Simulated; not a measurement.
# Ni2Cl4, HSE06: a self-consistent calculation at fixed positions

Program: an electronic-structure code (development build), plane waves with its own PAW datasets. The cell is strained, with displaced atoms. It was generated, and needn't be a real material.

## Input

Lengths are in Å, energies in eV and positions fractional. Keys for the starting density, mixing and convergence are left out.

```yaml
crystal:
  lattice:
    - [5.343674, 3.077008, 0.002647]
    - [-1.787684, 3.088196, -0.013377]
    - [1.794292, 1.008025, 5.831667]
  atoms:
    - { symbol: Ni, position: [0.001011, 0.001805, 0.99179], spin: 2.0 }
    - { symbol: Ni, position: [0.49681, 0.517466, 0.987459], spin: 2.0 }
    - { symbol: Cl, position: [0.237976, 0.517275, 0.76183], spin: 0.0 }
    - { symbol: Cl, position: [0.756928, 0.936738, 0.746282], spin: 0.0 }
    - { symbol: Cl, position: [0.250487, 0.002794, 0.251405], spin: 0.0 }
    - { symbol: Cl, position: [0.743231, 0.492731, 0.265314], spin: 0.0 }
kpoints:
  mp_grid: { grid: [3, 5, 3], shift: [0, 0, 0] }
magnetization:
  spin_polarized: true
scf:
  occupations: { method: fermi_dirac }
hamiltonian:
  pseudopotentials: { kind: paw }
  xc: hse06
basis:
  ecutwfc: 420
```

## Result

- Free energy: -16002.4049 eV per cell, -2667.0675 eV per atom (its zero depends on the PAW datasets)
- Energy extrapolated to zero smearing: -16002.4049 eV per cell
- Valence electrons: 64
- k-points at the start of the run: 23
- Spin: collinear
- Total spin moment of the cell: about 4.0 μB

Electrons near each atom are the smooth valence density's integral over a sphere (radii in Å: Ni 1.38, Cl 1.28). The spheres may overlap, only waves up to 11 Å⁻¹ are summed, and the values aren't ionic charges. The spin moments are the program's own, from other spheres that don't overlap.

| Atom | Electrons | Spin moment, μB |
|---|---|---|
| Ni 1 | 16.94 | 1.72 |
| Ni 2 | 16.94 | 1.71 |
| Cl 3 | 6.25 | 0.12 |
| Cl 4 | 6.23 | 0.12 |
| Cl 5 | 6.20 | 0.13 |
| Cl 6 | 6.19 | 0.13 |

Long-wave Fourier components of the smooth valence density, as its integral over the cell times exp(-iG·r), in electrons:

| h k l | d, Å | Re | Im |
|---|---|---|---|
| 0 0 1 | 5.831 | 32.2 | 2.05 |
| 1 0 0 | 5.814 | 0.43 | -0.39 |
| 1 0 1 | 5.042 | 0.06 | -0.96 |
| 0 1 0 | 3.568 | -0.22 | 3.31 |
| 1 0 -1 | 3.566 | 0.09 | -1.50 |
| 0 1 -1 | 3.054 | 2.22 | 1.99 |
| 1 0 2 | 3.044 | -0.04 | -1.08 |
| 1 1 0 | 3.042 | 26.0 | -1.67 |
| 1 -1 0 | 3.041 | 27.7 | 1.42 |
| 2 0 1 | 3.037 | 26.9 | 2.13 |
| 0 1 1 | 3.033 | -2.03 | 0.76 |
| 1 -1 1 | 2.921 | 13.0 | 4.85 |
| 0 0 2 | 2.915 | 12.9 | 4.53 |
| 2 0 0 | 2.907 | 13.1 | -0.12 |

This state isn't known to be the ground state.
